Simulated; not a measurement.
# AsSc, r2SCAN: a self-consistent calculation at fixed positions

Program: an electronic-structure code (development build), plane waves with its own PAW datasets. The cell is a known structure type with other elements put in, at an estimated volume. It was generated, and needn't be a real material.

## Input

Lengths are in Å, energies in eV and positions fractional. Keys for the starting density, mixing and convergence are left out.

```yaml
crystal:
  lattice:
    - [0.0, 2.769006, 2.769006]
    - [2.769006, 0.0, 2.769006]
    - [2.769006, 2.769006, 0.0]
  atoms:
    - { symbol: As, position: [0.0, 0.0, 0.0] }
    - { symbol: Sc, position: [0.5, 0.5, 0.5] }
kpoints:
  mp_grid: { grid: [6, 6, 6], shift: [0.0, 0.0, 0.0] }
magnetization:
  spin_polarized: false
scf:
  occupations: { method: fermi_dirac }
  lower_state_search: "off"
hamiltonian:
  pseudopotentials: { kind: paw }
  xc: r2scan
basis:
  ecutwfc: 500
```

## Result

- Free energy: -7008.3671 eV per cell, -3504.1835 eV per atom (its zero depends on the PAW datasets)
- Energy extrapolated to zero smearing: -7008.3634 eV per cell
- Valence electrons: 26
- k-points at the start of the run: 16
- Spin: not polarised

Electrons near each atom are the smooth valence density's integral over a sphere (radii in Å: As 1.40, Sc 1.40). The spheres may overlap, only waves up to 11 Å⁻¹ are summed, and the values aren't ionic charges.

| Atom | Electrons |
|---|---|
| As 1 | 14.30 |
| Sc 2 | 9.44 |

Long-wave Fourier components of the smooth valence density, as its integral over the cell times exp(-iG·r), in electrons:

| h k l | d, Å | Re | Im |
|---|---|---|---|
| 0 0 1 | 3.197 | 3.98 | 0.00 |
| 0 1 0 | 3.197 | 3.98 | 0.00 |
| 1 0 0 | 3.197 | 3.98 | 0.00 |
| 1 1 1 | 3.197 | 3.98 | 0.00 |
| 0 1 1 | 2.769 | 15.4 | 0.00 |
| 1 0 1 | 2.769 | 15.4 | 0.00 |
| 1 1 0 | 2.769 | 15.4 | 0.00 |
| 1 2 1 | 1.958 | 10.9 | 0.00 |
| 2 1 1 | 1.958 | 10.9 | 0.00 |
| 0 1 -1 | 1.958 | 10.9 | 0.00 |
| 1 0 -1 | 1.958 | 10.9 | 0.00 |
| 1 1 2 | 1.958 | 10.9 | 0.00 |
| 1 -1 0 | 1.958 | 10.9 | 0.00 |
| 0 1 2 | 1.670 | 2.72 | 0.00 |

This state isn't known to be the ground state.
